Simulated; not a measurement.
# Lu2Tl4, a composed functional: a self-consistent calculation at fixed positions

Program: an electronic-structure code (development build), plane waves with its own PAW datasets. The cell is a known structure type with other elements put in, then strained and with its atoms displaced. It was generated, and needn't be a real material.

## Input

Lengths are in Å, energies in eV and positions fractional. Keys for the starting density, mixing and convergence are left out.

```yaml
crystal:
  lattice:
    - [0.061502, 4.436878, 4.29363]
    - [4.363465, 0.037664, 4.317467]
    - [4.391636, 4.488887, 0.009492]
  atoms:
    - { symbol: Lu, position: [0.971673, 0.04359, 0.009423] }
    - { symbol: Lu, position: [0.275728, 0.214876, 0.293204] }
    - { symbol: Tl, position: [0.60344, 0.619193, 0.615701] }
    - { symbol: Tl, position: [0.122686, 0.625315, 0.63215] }
    - { symbol: Tl, position: [0.636552, 0.631406, 0.141199] }
    - { symbol: Tl, position: [0.626226, 0.155966, 0.61409] }
kpoints:
  mp_grid: { grid: [2, 2, 2], shift: [0, 0, 0] }
magnetization:
  spin_polarized: false
scf:
  occupations: { method: fermi_dirac }
hamiltonian:
  pseudopotentials: { kind: paw }
  xc: { preset: r2scan0, exx: 0.064 }
basis:
  ecutwfc: 500
```

## Result

The hybrid ran on the mesh above. Its free energy and density were then corrected to a 4×4×4 mesh, by adding the change that an r2SCAN run showed between the two meshes.

- Free energy: -75315.7252 eV per cell, -12552.6209 eV per atom (its zero depends on the PAW datasets)
- Valence electrons: 102
- k-points at the start of the run: 8
- Spin: not polarised

Electrons near each atom are the smooth valence density's integral over a sphere (radii in Å: Lu 1.40, Tl 1.40). The spheres may overlap, only waves up to 11 Å⁻¹ are summed, and the values aren't ionic charges.

| Atom | Electrons |
|---|---|
| Lu 1 | 22.62 |
| Lu 2 | 22.64 |
| Tl 3 | 11.43 |
| Tl 4 | 11.40 |
| Tl 5 | 11.41 |
| Tl 6 | 11.40 |

Long-wave Fourier components of the smooth valence density, as its integral over the cell times exp(-iG·r), in electrons:

| h k l | d, Å | Re | Im |
|---|---|---|---|
| 1 1 1 | 5.079 | 6.79 | 7.49 |
| 0 0 1 | 5.063 | -0.22 | -8.64 |
| 0 1 0 | 5.022 | 9.28 | -13.3 |
| 1 0 0 | 4.985 | 2.88 | -3.18 |
| 1 0 1 | 4.443 | 6.08 | 11.1 |
| 0 1 1 | 4.346 | 1.84 | -5.76 |
| 1 1 0 | 4.301 | 2.22 | -3.14 |
| 1 1 2 | 3.139 | 33.1 | -12.7 |
| 0 1 -1 | 3.095 | 32.4 | 6.12 |
| 2 1 1 | 3.085 | 33.4 | -11.4 |
| 1 -1 0 | 3.076 | 31.6 | 0.13 |
| 1 2 1 | 3.069 | 33.3 | -8.66 |
| 1 0 -1 | 3.045 | 33.6 | 5.32 |
| 1 0 2 | 2.682 | 33.8 | 22.2 |

This state isn't known to be the ground state.
